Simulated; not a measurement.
# SnNi3N, HSE06: a self-consistent calculation at fixed positions

Program: an electronic-structure code (development build), plane waves with its own PAW datasets. The cell is a known structure type with other elements put in, at an estimated volume. It was generated, and needn't be a real material.

## Input

Lengths are in Å, energies in eV and positions fractional. Keys for the starting density, mixing and convergence are left out.

```yaml
crystal:
  lattice:
    - [3.91683872, 0.0, 0.0]
    - [0.0, 3.91683872, 0.0]
    - [0.0, 0.0, 3.91683872]
  atoms:
    - { symbol: Sn, position: [0.0, 0.0, 0.0] }
    - { symbol: Ni, position: [0.0, 0.5, 0.5], spin: 2.0 }
    - { symbol: Ni, position: [0.5, 0.0, 0.5], spin: 2.0 }
    - { symbol: Ni, position: [0.5, 0.5, 0.0], spin: 2.0 }
    - { symbol: "N", position: [0.5, 0.5, 0.5] }
kpoints:
  mp_grid: { grid: [3, 3, 3], shift: [0, 0, 0] }
magnetization:
  spin_polarized: true
scf:
  occupations: { method: fermi_dirac }
hamiltonian:
  pseudopotentials: { kind: paw }
  xc: hse06
basis:
  ecutwfc: 420
```

## Result

The hybrid ran on the mesh above. Its free energy and density were then corrected to a 5×5×5 mesh, by adding the change that a PBE run showed between the two meshes.

- Free energy: -23925.7484 eV per cell, -4785.1497 eV per atom (its zero depends on the PAW datasets)
- Valence electrons: 73
- k-points at the start of the run: 4
- Spin: collinear, with every site's spin moment under 0.01 μB

Electrons near each atom are the smooth valence density's integral over a sphere (radii in Å: Sn 1.40, Ni 1.38, N 1.02). The spheres may overlap, only waves up to 11 Å⁻¹ are summed, and the values aren't ionic charges.

| Atom | Electrons |
|---|---|
| Sn 1 | 12.30 |
| Ni 2 | 18.02 |
| Ni 3 | 18.02 |
| Ni 4 | 18.02 |
| N 5 | 4.99 |

Long-wave Fourier components of the smooth valence density, as its integral over the cell times exp(-iG·r), in electrons:

| h k l | d, Å | Re | Im |
|---|---|---|---|
| 0 0 1 | 3.917 | -9.22 | 0.00 |
| 0 1 0 | 3.917 | -9.22 | 0.00 |
| 1 0 0 | 3.917 | -9.22 | 0.00 |
| 0 1 1 | 2.770 | -2.49 | 0.00 |
| 0 1 -1 | 2.770 | -2.49 | 0.00 |
| 1 0 1 | 2.770 | -2.49 | 0.00 |
| 1 0 -1 | 2.770 | -2.49 | 0.00 |
| 1 1 0 | 2.770 | -2.49 | 0.00 |
| 1 -1 0 | 2.770 | -2.49 | 0.00 |
| 1 1 1 | 2.261 | 38.3 | 0.00 |
| 1 1 -1 | 2.261 | 38.3 | 0.00 |
| 1 -1 1 | 2.261 | 38.3 | 0.00 |
| 1 -1 -1 | 2.261 | 38.3 | 0.00 |
| 0 0 2 | 1.958 | 38.1 | 0.00 |

This state isn't known to be the ground state.
